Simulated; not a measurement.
# Ga4S4, r2SCAN: a self-consistent calculation at fixed positions

Program: an electronic-structure code (development build), plane waves with its own PAW datasets. The cell is a known structure type with other elements put in, at an estimated volume. It was generated, and needn't be a real material.

## Input

Lengths are in Å, energies in eV and positions fractional. Keys for the starting density, mixing and convergence are left out.

```yaml
crystal:
  lattice:
    - [3.592891, 0.0, 0.0]
    - [-1.796446, 3.111538, 0.0]
    - [0.0, 0.0, 15.28467]
  atoms:
    - { symbol: Ga, position: [0.33333, 0.66667, 0.177] }
    - { symbol: Ga, position: [0.66666, 0.33333, 0.677] }
    - { symbol: Ga, position: [0.33333, 0.66667, 0.323] }
    - { symbol: Ga, position: [0.66667, 0.33334, 0.823] }
    - { symbol: S, position: [0.33333, 0.66667, 0.6] }
    - { symbol: S, position: [0.66666, 0.33333, 0.1] }
    - { symbol: S, position: [0.33333, 0.66667, 0.9] }
    - { symbol: S, position: [0.66667, 0.33334, 0.4] }
kpoints:
  mp_grid: { grid: [6, 6, 2], shift: [0.0, 0.0, 0.5] }
magnetization:
  spin_polarized: false
scf:
  occupations: { method: fermi_dirac, width: 0.012 }
  lower_state_search: "off"
hamiltonian:
  pseudopotentials: { kind: paw }
  xc: r2scan
basis:
  ecutwfc: 500
```

## Result

- Free energy: -18789.9124 eV per cell, -2348.7390 eV per atom (its zero depends on the PAW datasets)
- Energy extrapolated to zero smearing: -18789.9124 eV per cell
- Valence electrons: 76
- k-points at the start of the run: 7
- Spin: not polarised

Electrons near each atom are the smooth valence density's integral over a sphere (radii in Å: Ga 1.40, S 1.32). The spheres may overlap, only waves up to 11 Å⁻¹ are summed, and the values aren't ionic charges.

| Atom | Electrons |
|---|---|
| Ga 1 | 12.29 |
| Ga 2 | 12.29 |
| Ga 3 | 12.29 |
| Ga 4 | 12.29 |
| S 5 | 5.33 |
| S 6 | 5.33 |
| S 7 | 5.33 |
| S 8 | 5.33 |

Long-wave Fourier components of the smooth valence density, as its integral over the cell times exp(-iG·r), in electrons:

| h k l | d, Å | Re | Im |
|---|---|---|---|
| 0 0 2 | 7.642 | -22.7 | 0.00 |
| 0 0 4 | 3.821 | -22.0 | 0.00 |
| 1 -1 0 | 3.111 | -24.3 | 0.00 |
| 0 1 0 | 3.111 | -24.3 | 0.00 |
| 1 0 0 | 3.111 | -24.3 | 0.00 |
| 1 -1 1 | 3.049 | 22.9 | 0.00 |
| 1 -1 -1 | 3.049 | -22.9 | 0.00 |
| 0 1 1 | 3.049 | 22.9 | 0.00 |
| 0 1 -1 | 3.049 | -22.9 | 0.00 |
| 1 0 1 | 3.049 | -22.9 | 0.00 |
| 1 0 -1 | 3.049 | 22.9 | 0.00 |
| 0 1 2 | 2.882 | 9.48 | 0.00 |
| 0 1 -2 | 2.882 | 9.48 | 0.00 |
| 1 0 2 | 2.882 | 9.48 | 0.00 |

This state isn't known to be the ground state.
